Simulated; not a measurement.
# CoBr2, PBE: a self-consistent calculation at fixed positions

Program: an electronic-structure code (development build), plane waves with its own PAW datasets. The cell matches entry 9009099 of the Crystallography Open Database, at 1.008 times its volume per atom.

## Input

Lengths are in Å, energies in eV and positions fractional. Keys for the starting density, mixing and convergence are left out.

```yaml
crystal:
  lattice:
    - [1.84496, 3.195561, 0.0]
    - [-1.84496, 3.195561, 0.0]
    - [0.0, 0.0, 6.136497]
  atoms:
    - { symbol: Co, position: [0.0, 0.0, 0.0] }
    - { symbol: Br, position: [0.33333, 0.33334, 0.25] }
    - { symbol: Br, position: [0.66667, 0.66666, 0.75] }
kpoints:
  mp_grid: { grid: [6, 6, 3], shift: [0.0, 0.0, 0.0] }
magnetization:
  spin_polarized: false
scf:
  occupations: { method: fermi_dirac }
  lower_state_search: "off"
hamiltonian:
  pseudopotentials: { kind: paw }
  xc: pbe
basis:
  ecutwfc: 420
```

## Result

- Free energy: -10692.6846 eV per cell, -3564.2282 eV per atom (its zero depends on the PAW datasets)
- Energy extrapolated to zero smearing: -10692.5968 eV per cell
- Valence electrons: 31
- k-points at the start of the run: 17
- Spin: not polarised

Electrons near each atom are the smooth valence density's integral over a sphere (radii in Å: Co 1.39, Br 1.40). The spheres may overlap, only waves up to 11 Å⁻¹ are summed, and the values aren't ionic charges.

| Atom | Electrons |
|---|---|
| Co 1 | 16.21 |
| Br 2 | 6.01 |
| Br 3 | 6.01 |

Long-wave Fourier components of the smooth valence density, as its integral over the cell times exp(-iG·r), in electrons:

| h k l | d, Å | Re | Im |
|---|---|---|---|
| 0 0 1 | 6.136 | 15.6 | 0.00 |
| 0 1 0 | 3.196 | 9.77 | 0.00 |
| 1 0 0 | 3.196 | 9.77 | 0.00 |
| 1 1 0 | 3.196 | 9.77 | 0.00 |
| 0 0 2 | 3.068 | 6.82 | 0.00 |
| 0 1 1 | 2.834 | 7.80 | 0.00 |
| 0 1 -1 | 2.834 | 16.5 | 0.00 |
| 1 0 1 | 2.834 | 7.80 | 0.00 |
| 1 0 -1 | 2.834 | 16.5 | 0.00 |
| 1 1 1 | 2.834 | 16.5 | 0.00 |
| 1 1 -1 | 2.834 | 7.80 | 0.00 |
| 0 1 2 | 2.213 | 11.6 | 0.00 |
| 0 1 -2 | 2.213 | 11.6 | 0.00 |
| 1 0 2 | 2.213 | 11.6 | 0.00 |

This state isn't known to be the ground state.
